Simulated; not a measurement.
# Pt9Yb3, revPBE: a self-consistent calculation at fixed positions

Program: an electronic-structure code (development build), plane waves with its own PAW datasets. The cell is a slab in vacuum. It was generated, and needn't be a real material.

## Input

Lengths are in Å, energies in eV and positions fractional. Keys for the starting density, mixing and convergence are left out.

```yaml
crystal:
  lattice:
    - [5.751436, 0.0, 0.0]
    - [-0.097847, 4.01618, 0.0]
    - [0.0, 0.0, 24.16788926]
  atoms:
    - { symbol: Pt, position: [0.627383, 0.995926, 0.35201177] }
    - { symbol: Pt, position: [0.129652, 0.053968, 0.46822354] }
    - { symbol: Pt, position: [0.600213, 0.041937, 0.59314516] }
    - { symbol: Pt, position: [0.858428, 0.508366, 0.4163431] }
    - { symbol: Pt, position: [0.361517, 0.509161, 0.52944825] }
    - { symbol: Pt, position: [0.875926, 0.507669, 0.64829366] }
    - { symbol: Pt, position: [0.383962, 0.532571, 0.40820744] }
    - { symbol: Pt, position: [0.882341, 0.50052, 0.52753105] }
    - { symbol: Pt, position: [0.42077, 0.536452, 0.64622636] }
    - { symbol: Yb, position: [0.100959, 0.017204, 0.35170635] }
    - { symbol: Yb, position: [0.617752, 0.040238, 0.47076468] }
    - { symbol: Yb, position: [0.110933, 0.982979, 0.59046702] }
kpoints:
  mp_grid: { grid: [3, 5, 1], shift: [0.5, 0.5, 0.0] }
magnetization:
  spin_polarized: false
scf:
  occupations: { method: fermi_dirac, width: 0.1048 }
  lower_state_search: "off"
hamiltonian:
  pseudopotentials: { kind: paw }
  xc: revpbe
efield:
  axis: 3
  dipole_correction: true
  amplitude: -0.03
basis:
  ecutwfc: 420
```

## Result

- Free energy: -154209.6512 eV per cell, -12850.8043 eV per atom (its zero depends on the PAW datasets)
- Energy extrapolated to zero smearing: -154209.1833 eV per cell
- Valence electrons: 234
- k-points at the start of the run: 8
- Spin: not polarised

Electrons near each atom are the smooth valence density's integral over a sphere (radii in Å: Pt 1.40, Yb 1.40). The spheres may overlap, only waves up to 11 Å⁻¹ are summed, and the values aren't ionic charges.

| Atom | Electrons |
|---|---|
| Pt 1 | 16.92 |
| Pt 2 | 17.08 |
| Pt 3 | 17.03 |
| Pt 4 | 17.10 |
| Pt 5 | 17.05 |
| Pt 6 | 16.89 |
| Pt 7 | 17.02 |
| Pt 8 | 17.07 |
| Pt 9 | 16.94 |
| Yb 10 | 22.15 |
| Yb 11 | 22.40 |
| Yb 12 | 22.29 |

Long-wave Fourier components of the smooth valence density, as the integral over the cell of the density times exp(-iG·r), in electrons:

| h k l | d, Å | Re | Im |
|---|---|---|---|
| 0 0 1 | 24.168 | -188 | -2.43 |
| 0 0 2 | 12.084 | 81.4 | 2.39 |
| 0 0 3 | 8.056 | 15.2 | -0.18 |
| 0 0 4 | 6.042 | -50.6 | -1.13 |
| 1 0 0 | 5.750 | 1.82 | 1.12 |
| 1 0 1 | 5.594 | -0.88 | -3.44 |
| 1 0 -1 | 5.594 | -0.07 | 1.91 |
| 1 0 2 | 5.192 | -4.36 | 1.84 |
| 1 0 -2 | 5.192 | -0.68 | -0.82 |
| 0 0 5 | 4.834 | 26.8 | -1.56 |
| 1 0 3 | 4.680 | 11.7 | 2.78 |
| 1 0 -3 | 4.680 | -1.95 | -6.07 |
| 1 0 4 | 4.165 | -16.5 | -6.62 |
| 1 0 -4 | 4.165 | 6.71 | 14.8 |

This state isn't known to be the ground state.
